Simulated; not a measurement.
# Lu2Si4Co6, PBE +U: a self-consistent calculation at fixed positions

Program: an electronic-structure code (development build), plane waves with its own PAW datasets. The cell is a known structure type with other elements put in, then strained and with its atoms displaced. It was generated, and needn't be a real material.

## Input

Lengths are in Å, energies in eV and positions fractional. Keys for the starting density, mixing and convergence are left out.

```yaml
crystal:
  lattice:
    - [5.134866, 0.023691, 0.134756]
    - [-2.463885, 4.696638, 3.189185]
    - [2.629947, -4.708544, 3.340675]
  atoms:
    - { symbol: Lu, position: [0.989883, 0.987137, 0.011065] }
    - { symbol: Lu, position: [0.033875, 0.508754, 0.497604] }
    - { symbol: Si, position: [0.327365, 0.80046, 0.149128] }
    - { symbol: Si, position: [0.337279, 0.333081, 0.665224] }
    - { symbol: Si, position: [0.642468, 0.673322, 0.339701] }
    - { symbol: Si, position: [0.650294, 0.173117, 0.821196] }
    - { symbol: Co, position: [0.505019, 0.286392, 0.282081], spin: 3.0 }
    - { symbol: Co, position: [0.503697, 0.748069, 0.748999], spin: 3.0 }
    - { symbol: Co, position: [0.512978, 0.508786, 0.975689], spin: 3.0 }
    - { symbol: Co, position: [0.528707, 0.994798, 0.515502], spin: 3.0 }
    - { symbol: Co, position: [0.001441, 0.517218, 0.038138], spin: 3.0 }
    - { symbol: Co, position: [0.975705, 0.977861, 0.508197], spin: 3.0 }
kpoints:
  mp_grid: { grid: [4, 4, 4], shift: [0.5, 0.5, 0.0] }
magnetization:
  spin_polarized: true
scf:
  occupations: { method: fermi_dirac }
hamiltonian:
  pseudopotentials: { kind: paw }
  xc: pbe
  hubbard:
    sites: [{ species: Co, l: d, u_eff: 1.61 }]
    projectors: all-electron-ortho-atomic
basis:
  ecutwfc: 420
```

## Result

- Free energy: -62762.2868 eV per cell, -5230.1906 eV per atom (its zero depends on the PAW datasets)
- Energy extrapolated to zero smearing: -62762.2075 eV per cell
- Valence electrons: 168
- k-points at the start of the run: 32
- Spin: collinear, with every site's spin moment under 0.01 μB

Electrons near each atom are the smooth valence density's integral over a sphere (radii in Å: Lu 1.40, Si 1.40, Co 1.39). The spheres may overlap, only waves up to 11 Å⁻¹ are summed, and the values aren't ionic charges.

| Atom | Electrons |
|---|---|
| Lu 1 | 22.88 |
| Lu 2 | 22.95 |
| Si 3 | 4.61 |
| Si 4 | 4.22 |
| Si 5 | 4.85 |
| Si 6 | 4.49 |
| Co 7 | 17.17 |
| Co 8 | 17.40 |
| Co 9 | 17.69 |
| Co 10 | 17.70 |
| Co 11 | 17.44 |
| Co 12 | 17.32 |

Long-wave Fourier components of the smooth valence density, as its integral over the cell times exp(-iG·r), in electrons:

| h k l | d, Å | Re | Im |
|---|---|---|---|
| 0 0 1 | 5.374 | -3.84 | -0.24 |
| 0 1 0 | 5.355 | -4.30 | 8.77 |
| 0 1 -1 | 4.714 | 7.26 | -2.27 |
| 1 0 0 | 4.523 | 6.28 | 3.41 |
| 1 -1 1 | 4.489 | 7.13 | -4.56 |
| 1 0 1 | 4.137 | 2.64 | -7.11 |
| 1 -1 0 | 3.935 | 3.94 | 4.85 |
| 0 1 1 | 3.262 | -35.8 | 8.19 |
| 1 1 0 | 3.117 | 3.52 | 12.4 |
| 1 -1 2 | 3.102 | 3.81 | 11.9 |
| 1 0 -1 | 3.035 | 3.23 | 8.52 |
| 1 -2 1 | 3.007 | 3.12 | -6.00 |
| 0 1 -2 | 2.836 | -1.54 | 10.7 |
| 0 2 -1 | 2.827 | -3.23 | -2.88 |

This state isn't known to be the ground state.
